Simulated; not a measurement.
# Ta2Se4Pb2, r2SCAN: a self-consistent calculation at fixed positions

Program: an electronic-structure code (development build), plane waves with its own PAW datasets. The cell is a slab in vacuum. It was generated, and needn't be a real material.

## Input

Lengths are in Å, energies in eV and positions fractional. Keys for the starting density, mixing and convergence are left out.

```yaml
crystal:
  lattice:
    - [3.410848, 0.0, 0.0]
    - [-0.34297, -9.283609, 0.0]
    - [0.0, 0.0, 20.90679741]
  atoms:
    - { symbol: Ta, position: [0.872717, 0.495437, 0.40656634] }
    - { symbol: Ta, position: [0.363247, 0.494203, 0.5497856] }
    - { symbol: Se, position: [0.382033, 0.30379, 0.45167966] }
    - { symbol: Se, position: [0.905834, 0.319777, 0.59044778] }
    - { symbol: Se, position: [0.386785, 0.680127, 0.4528012] }
    - { symbol: Se, position: [0.895128, 0.680757, 0.59343367] }
    - { symbol: Pb, position: [0.360754, 0.997665, 0.4460858] }
    - { symbol: Pb, position: [0.912339, 0.000423, 0.59254344] }
kpoints:
  mp_grid: { grid: [5, 2, 1], shift: [0.5, 0.5, 0.0] }
magnetization:
  spin_polarized: false
scf:
  occupations: { method: fermi_dirac }
  lower_state_search: "off"
hamiltonian:
  pseudopotentials: { kind: paw }
  xc: r2scan
efield:
  axis: 3
  dipole_correction: true
basis:
  ecutwfc: 500
```

## Result

- Free energy: -65644.3714 eV per cell, -8205.5464 eV per atom (its zero depends on the PAW datasets)
- Energy extrapolated to zero smearing: -65644.2868 eV per cell
- Valence electrons: 118
- k-points at the start of the run: 5
- Spin: not polarised

Electrons near each atom are the smooth valence density's integral over a sphere (radii in Å: Ta 1.40, Se 1.40, Pb 1.40). The spheres may overlap, only waves up to 11 Å⁻¹ are summed, and the values aren't ionic charges.

| Atom | Electrons |
|---|---|
| Ta 1 | 11.04 |
| Ta 2 | 11.19 |
| Se 3 | 15.17 |
| Se 4 | 15.24 |
| Se 5 | 15.19 |
| Se 6 | 15.12 |
| Pb 7 | 11.93 |
| Pb 8 | 11.89 |

Long-wave Fourier components of the smooth valence density, as its integral over the cell times exp(-iG·r), in electrons:

| h k l | d, Å | Re | Im |
|---|---|---|---|
| 0 0 1 | 20.907 | -104 | 7.83 |
| 0 0 2 | 10.453 | 67.9 | -10.6 |
| 0 1 0 | 9.284 | -22.5 | -1.16 |
| 0 1 1 | 8.485 | 19.5 | 3.10 |
| 0 1 -1 | 8.485 | 20.4 | -0.77 |
| 0 0 3 | 6.969 | -22.5 | 5.64 |
| 0 1 2 | 6.941 | -12.7 | -3.23 |
| 0 1 -2 | 6.941 | -13.9 | 0.96 |
| 0 1 3 | 5.573 | 4.55 | 0.87 |
| 0 1 -3 | 5.573 | 5.20 | 0.96 |
| 0 0 4 | 5.227 | -17.6 | 5.88 |
| 0 2 0 | 4.642 | 3.36 | -0.41 |
| 0 1 4 | 4.554 | 2.33 | 3.07 |
| 0 1 -4 | 4.554 | 2.91 | -3.90 |

This state isn't known to be the ground state.
